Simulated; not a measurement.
# Sm6In2, PBE: a self-consistent calculation at fixed positions

Program: an electronic-structure code (development build), plane waves with its own PAW datasets. The cell is strained, with displaced atoms. It was generated, and needn't be a real material.

## Input

Lengths are in Å, energies in eV and positions fractional. Keys for the starting density, mixing and convergence are left out.

```yaml
crystal:
  lattice:
    - [9.791801, -0.388228, -0.258069]
    - [-0.194114, 4.694215, -0.116001]
    - [-0.129035, -0.116001, 4.911188]
  atoms:
    - { symbol: Sm, position: [0.000485, 0.512271, 0.485607], spin: 5.0 }
    - { symbol: Sm, position: [0.502324, 0.493528, 0.47637], spin: 5.0 }
    - { symbol: Sm, position: [0.246903, 0.978431, 0.462618], spin: 5.0 }
    - { symbol: Sm, position: [0.75106, 0.99806, 0.48969], spin: 5.0 }
    - { symbol: Sm, position: [0.255856, 0.536224, 0.969751], spin: 5.0 }
    - { symbol: Sm, position: [0.76841, 0.469616, 0.946624], spin: 5.0 }
    - { symbol: In, position: [0.008052, 0.012686, 0.989035] }
    - { symbol: In, position: [0.468302, 0.011238, 0.995041] }
kpoints:
  mp_grid: { grid: [2, 4, 4], shift: [0.5, 0.5, 0.0] }
magnetization:
  spin_polarized: true
scf:
  occupations: { method: fermi_dirac, width: 0.0113 }
hamiltonian:
  pseudopotentials: { kind: paw }
  xc: pbe
basis:
  ecutwfc: 420
```

## Result

- Free energy: -60663.7189 eV per cell, -7582.9649 eV per atom (its zero depends on the PAW datasets)
- Energy extrapolated to zero smearing: -60663.7088 eV per cell
- Valence electrons: 122
- k-points at the start of the run: 16
- Spin: collinear
- Total spin moment of the cell: about 37.4 μB

Electrons near each atom are the smooth valence density's integral over a sphere (radii in Å: Sm 1.40, In 1.40). The spheres may overlap, only waves up to 11 Å⁻¹ are summed, and the values aren't ionic charges. The spin moments are the program's own, from other spheres that don't overlap.

| Atom | Electrons | Spin moment, μB |
|---|---|---|
| Sm 1 | 13.89 | 5.83 |
| Sm 2 | 13.85 | 5.84 |
| Sm 3 | 13.91 | 5.80 |
| Sm 4 | 13.88 | 5.84 |
| Sm 5 | 13.91 | 5.70 |
| Sm 6 | 13.87 | 5.81 |
| In 7 | 11.59 | -0.06 |
| In 8 | 11.60 | -0.03 |

Long-wave Fourier components of the smooth valence density, as its integral over the cell times exp(-iG·r), in electrons:

| h k l | d, Å | Re | Im |
|---|---|---|---|
| 1 0 0 | 9.756 | 1.80 | -2.97 |
| 0 0 1 | 4.901 | -4.15 | 0.82 |
| 2 0 0 | 4.878 | -4.26 | 5.98 |
| 0 1 0 | 4.678 | -3.21 | 1.12 |
| 1 0 -1 | 4.481 | 4.16 | -4.82 |
| 1 -1 0 | 4.362 | -6.50 | -3.45 |
| 1 0 1 | 4.285 | -2.80 | -2.03 |
| 1 1 0 | 4.088 | 5.47 | -1.53 |
| 2 0 -1 | 3.558 | -1.53 | 9.70 |
| 2 -1 0 | 3.526 | -4.57 | 2.36 |
| 0 1 -1 | 3.475 | -2.01 | 2.09 |
| 2 0 1 | 3.365 | -3.52 | 2.21 |
| 0 1 1 | 3.300 | -0.72 | -7.06 |
| 1 -1 1 | 3.296 | -3.70 | -1.67 |

This state isn't known to be the ground state. An open f shell has many self-consistent states, and a run often ends in a higher one.
